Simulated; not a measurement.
# Cl2Ga2Ho2, PBE +U: a self-consistent calculation at fixed positions

Program: an electronic-structure code (development build), plane waves with its own PAW datasets. The cell is a known structure type with other elements put in, at an estimated volume. It was generated, and needn't be a real material.

## Input

Lengths are in Å, energies in eV and positions fractional. Keys for the starting density, mixing and convergence are left out.

```yaml
crystal:
  lattice:
    - [4.160812, 0.0, 0.0]
    - [0.0, 4.160812, 0.0]
    - [0.0, 0.0, 7.052577]
  atoms:
    - { symbol: Cl, position: [0.0, 0.5, 0.635], spin: 0.0 }
    - { symbol: Cl, position: [0.5, 0.0, 0.365], spin: 0.0 }
    - { symbol: Ga, position: [0.0, 0.0, 0.0], spin: 0.0 }
    - { symbol: Ga, position: [0.5, 0.5, 0.0], spin: 0.0 }
    - { symbol: Ho, position: [0.0, 0.5, 0.18], spin: 4.0 }
    - { symbol: Ho, position: [0.5, 0.0, 0.82], spin: 4.0 }
kpoints:
  mp_grid: { grid: [4, 4, 3], shift: [0.0, 0.0, 0.5] }
magnetization:
  spin_polarized: true
scf:
  occupations: { method: gaussian, width: 0.0372 }
hamiltonian:
  pseudopotentials: { kind: paw }
  xc: pbe
  hubbard:
    projectors: all-electron-ortho-atomic
    sites: [{ species: Ho, l: f, u_eff: 5.03 }]
    double_counting: amf
basis:
  ecutwfc: 420
```

## Result

- Free energy: -32371.5226 eV per cell, -5395.2538 eV per atom (its zero depends on the PAW datasets)
- Energy extrapolated to zero smearing: -32371.5219 eV per cell
- Valence electrons: 82
- k-points at the start of the run: 26 (the crystal's symmetry wasn't imposed)
- Spin: collinear
- Total spin moment of the cell: about 0.0 μB

Electrons near each atom are the smooth valence density's integral over a sphere (radii in Å: Cl 1.28, Ga 1.40, Ho 1.40). The spheres may overlap, only waves up to 11 Å⁻¹ are summed, and the values aren't ionic charges. The spin moments are the program's own, from other spheres that don't overlap.

| Atom | Electrons | Spin moment, μB |
|---|---|---|
| Cl 1 | 6.16 | 0.00 |
| Cl 2 | 6.16 | 0.00 |
| Ga 3 | 12.77 | 0.01 |
| Ga 4 | 12.77 | 0.01 |
| Ho 5 | 19.22 | 0.01 |
| Ho 6 | 19.22 | 0.01 |

Long-wave Fourier components of the smooth valence density, as its integral over the cell times exp(-iG·r), in electrons:

| h k l | d, Å | Re | Im |
|---|---|---|---|
| 0 0 1 | 7.053 | 32.1 | 0.00 |
| 0 1 1 | 3.584 | 0.00 | 20.5 |
| 0 1 -1 | 3.584 | 0.00 | -20.5 |
| 1 0 1 | 3.584 | 0.00 | -20.5 |
| 1 0 -1 | 3.584 | 0.00 | 20.5 |
| 0 0 2 | 3.526 | 0.18 | 0.00 |
| 1 1 0 | 2.942 | -15.3 | 0.00 |
| 1 -1 0 | 2.942 | -15.3 | 0.00 |
| 1 1 1 | 2.715 | 10.5 | 0.00 |
| 1 1 -1 | 2.715 | 10.5 | 0.00 |
| 1 -1 1 | 2.715 | 10.5 | 0.00 |
| 1 -1 -1 | 2.715 | 10.5 | 0.00 |
| 0 1 2 | 2.690 | 0.00 | 25.0 |
| 0 1 -2 | 2.690 | 0.00 | -25.0 |

This state isn't known to be the ground state. An open f shell has many self-consistent states, and a run often ends in a higher one.
